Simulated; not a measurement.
# HgZn2I4, PBE: a self-consistent calculation at fixed positions

Program: an electronic-structure code (development build), plane waves with its own PAW datasets. The cell is a known structure type with other elements put in, at an estimated volume. It was generated, and needn't be a real material.

## Input

Lengths are in Å, energies in eV and positions fractional. Keys for the starting density, mixing and convergence are left out.

```yaml
crystal:
  lattice:
    - [6.256899, 0.0, 0.0]
    - [0.0, 6.256899, 0.0]
    - [0.0, 0.0, 6.256899]
  atoms:
    - { symbol: Hg, position: [0.0, 0.0, 0.0] }
    - { symbol: Zn, position: [0.0, 0.5, 0.5] }
    - { symbol: Zn, position: [0.5, 0.0, 0.5] }
    - { symbol: I, position: [0.27, 0.27, 0.225] }
    - { symbol: I, position: [0.27, 0.73, 0.775] }
    - { symbol: I, position: [0.73, 0.73, 0.225] }
    - { symbol: I, position: [0.73, 0.27, 0.775] }
kpoints:
  mp_grid: { grid: [3, 3, 3], shift: [0.0, 0.0, 0.0] }
magnetization:
  spin_polarized: false
scf:
  occupations: { method: fermi_dirac }
  lower_state_search: "off"
hamiltonian:
  pseudopotentials: { kind: paw }
  xc: pbe
basis:
  ecutwfc: 420
```

## Result

- Free energy: -50503.3588 eV per cell, -7214.7655 eV per atom (its zero depends on the PAW datasets)
- Energy extrapolated to zero smearing: -50503.2630 eV per cell
- Valence electrons: 112
- k-points at the start of the run: 6
- Spin: not polarised

Electrons near each atom are the smooth valence density's integral over a sphere (radii in Å: Hg 1.40, Zn 1.40, I 1.40). The spheres may overlap, only waves up to 11 Å⁻¹ are summed, and the values aren't ionic charges.

| Atom | Electrons |
|---|---|
| Hg 1 | 18.69 |
| Zn 2 | 11.00 |
| Zn 3 | 11.00 |
| I 4 | 15.09 |
| I 5 | 15.09 |
| I 6 | 15.09 |
| I 7 | 15.09 |

Long-wave Fourier components of the smooth valence density, as its integral over the cell times exp(-iG·r), in electrons:

| h k l | d, Å | Re | Im |
|---|---|---|---|
| 0 0 1 | 6.257 | 5.33 | 0.00 |
| 0 1 0 | 6.257 | 10.3 | 0.00 |
| 1 0 0 | 6.257 | 10.3 | 0.00 |
| 0 1 1 | 4.424 | 14.8 | 0.00 |
| 0 1 -1 | 4.424 | 14.8 | 0.00 |
| 1 0 1 | 4.424 | 14.8 | 0.00 |
| 1 0 -1 | 4.424 | 14.8 | 0.00 |
| 1 1 0 | 4.424 | -3.11 | 0.00 |
| 1 -1 0 | 4.424 | -3.11 | 0.00 |
| 1 1 1 | 3.612 | 32.8 | 45.3 |
| 1 1 -1 | 3.612 | 32.8 | -45.3 |
| 1 -1 1 | 3.612 | 32.8 | -45.3 |
| 1 -1 -1 | 3.612 | 32.8 | 45.3 |
| 0 0 2 | 3.128 | -9.67 | 0.00 |

This state isn't known to be the ground state.
